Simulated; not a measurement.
# Cu2Rh3Cd2P4, PBE: a self-consistent calculation at fixed positions

Program: an electronic-structure code (development build), plane waves with its own PAW datasets. The cell is a known structure type with other elements put in, then strained and with its atoms displaced. It was generated, and needn't be a real material.

## Input

Lengths are in Å, energies in eV and positions fractional. Keys for the starting density, mixing and convergence are left out.

```yaml
crystal:
  lattice:
    - [3.787005, -0.048924, 0.01598]
    - [-1.935872, 3.324029, 0.024456]
    - [0.058567, 0.137313, 14.067981]
  atoms:
    - { symbol: Cu, position: [0.373482, 0.685245, 0.139485] }
    - { symbol: Cu, position: [0.655229, 0.326884, 0.849903] }
    - { symbol: Rh, position: [0.038977, 0.021604, 0.002737] }
    - { symbol: Cd, position: [0.306978, 0.64802, 0.573736] }
    - { symbol: Cd, position: [0.679192, 0.299478, 0.45205] }
    - { symbol: Rh, position: [0.037972, 0.00813, 0.278505] }
    - { symbol: Rh, position: [0.968463, 0.945357, 0.722949] }
    - { symbol: P, position: [0.337284, 0.690426, 0.86207] }
    - { symbol: P, position: [0.65286, 0.397634, 0.134269] }
    - { symbol: P, position: [0.354987, 0.615505, 0.383329] }
    - { symbol: P, position: [0.618574, 0.376469, 0.591752] }
kpoints:
  mp_grid: { grid: [6, 6, 2], shift: [0.5, 0.5, 0.5] }
magnetization:
  spin_polarized: false
scf:
  occupations: { method: fermi_dirac }
  lower_state_search: "off"
hamiltonian:
  pseudopotentials: { kind: paw }
  xc: pbe
basis:
  ecutwfc: 420
```

## Result

- Free energy: -51980.8718 eV per cell, -4725.5338 eV per atom (its zero depends on the PAW datasets)
- Energy extrapolated to zero smearing: -51980.7460 eV per cell
- Valence electrons: 149
- k-points at the start of the run: 36
- Spin: not polarised

Electrons near each atom are the smooth valence density's integral over a sphere (radii in Å: Cu 1.40, Rh 1.40, Cd 1.40, P 1.39). The spheres may overlap, only waves up to 11 Å⁻¹ are summed, and the values aren't ionic charges.

| Atom | Electrons |
|---|---|
| Cu 1 | 19.13 |
| Cu 2 | 19.03 |
| Rh 3 | 15.85 |
| Cd 4 | 19.75 |
| Cd 5 | 19.64 |
| Rh 6 | 15.98 |
| Rh 7 | 15.97 |
| P 8 | 4.72 |
| P 9 | 5.12 |
| P 10 | 4.87 |
| P 11 | 6.32 |

Long-wave Fourier components of the smooth valence density, as its integral over the cell times exp(-iG·r), in electrons:

| h k l | d, Å | Re | Im |
|---|---|---|---|
| 0 0 1 | 14.066 | -3.63 | 2.93 |
| 0 0 2 | 7.033 | 4.61 | -4.84 |
| 0 0 3 | 4.689 | -19.1 | -0.29 |
| 0 0 4 | 3.516 | -3.68 | -6.73 |
| 1 -1 0 | 3.321 | 1.94 | -2.70 |
| 0 1 0 | 3.298 | 2.22 | 0.66 |
| 1 0 0 | 3.248 | -1.80 | -2.23 |
| 1 -1 -1 | 3.234 | 2.80 | 1.72 |
| 1 -1 1 | 3.230 | 27.9 | -3.51 |
| 0 1 1 | 3.225 | 19.3 | -1.23 |
| 0 1 -1 | 3.197 | 4.61 | 5.72 |
| 1 0 1 | 3.176 | -6.44 | -1.66 |
| 1 0 -1 | 3.152 | 19.0 | -3.36 |
| 0 1 2 | 3.009 | 23.1 | -3.35 |

This state isn't known to be the ground state.
